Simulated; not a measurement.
# GdRbO2, a composed functional: a self-consistent calculation at fixed positions

Program: an electronic-structure code (development build), plane waves with its own PAW datasets. The cell is a known structure type with other elements put in, at an estimated volume. It was generated, and needn't be a real material.

## Input

Lengths are in Å, energies in eV and positions fractional. Keys for the starting density, mixing and convergence are left out.

```yaml
crystal:
  lattice:
    - [3.48382, 0.0, 0.0]
    - [-1.74191, 3.017084, 0.0]
    - [-1.74191, 1.005695, 6.349291]
  atoms:
    - { symbol: Gd, position: [0.5, 0.5, 0.5] }
    - { symbol: Rb, position: [0.0, 0.0, 0.0] }
    - { symbol: O, position: [0.22, 0.78, 0.66] }
    - { symbol: O, position: [0.78, 0.22, 0.34] }
kpoints:
  mp_grid: { grid: [4, 4, 2], shift: [0, 0, 0] }
magnetization:
  spin_polarized: false
scf:
  occupations: { method: fermi_dirac }
hamiltonian:
  pseudopotentials: { kind: paw }
  xc:
    exchange: pbe
    correlation: pbe
    exx: { coeff: 0.323, omega: 0.222 }
basis:
  ecutwfc: 420
```

## Result

The hybrid ran on the mesh above. Its free energy and density were then corrected to a 6×6×3 mesh, by adding the change that a PBE run showed between the two meshes.

- Free energy: -13734.5904 eV per cell, -3433.6476 eV per atom (its zero depends on the PAW datasets)
- Valence electrons: 39
- Spin: not polarised

Electrons near each atom are the smooth valence density's integral over a sphere (radii in Å: Gd 1.40, Rb 1.40, O 0.95). The spheres may overlap, only waves up to 11 Å⁻¹ are summed, and the values aren't ionic charges.

| Atom | Electrons |
|---|---|
| Gd 1 | 16.05 |
| Rb 2 | 7.52 |
| O 3 | 5.76 |
| O 4 | 5.76 |

Long-wave Fourier components of the smooth valence density, as its integral over the cell times exp(-iG·r), in electrons:

| h k l | d, Å | Re | Im |
|---|---|---|---|
| 0 0 1 | 6.349 | -14.5 | 0.00 |
| 0 0 2 | 3.175 | 11.3 | 0.00 |
| 0 1 0 | 2.980 | -4.52 | 0.00 |
| 1 0 0 | 2.980 | -4.52 | 0.00 |
| 1 -1 -1 | 2.980 | -4.52 | 0.00 |
| 0 1 1 | 2.876 | 5.66 | 0.00 |
| 1 0 -1 | 2.876 | 5.66 | 0.00 |
| 1 -1 0 | 2.876 | 5.66 | 0.00 |
| 0 1 -1 | 2.549 | 18.3 | 0.00 |
| 1 0 1 | 2.549 | 18.3 | 0.00 |
| 1 -1 -2 | 2.549 | 18.3 | 0.00 |
| 1 0 -2 | 2.365 | 0.59 | 0.00 |
| 0 1 2 | 2.365 | 0.59 | 0.00 |
| 1 -1 1 | 2.365 | 0.59 | 0.00 |

A later search on this cell and these settings reached a lower state, so the state above isn't the ground state.
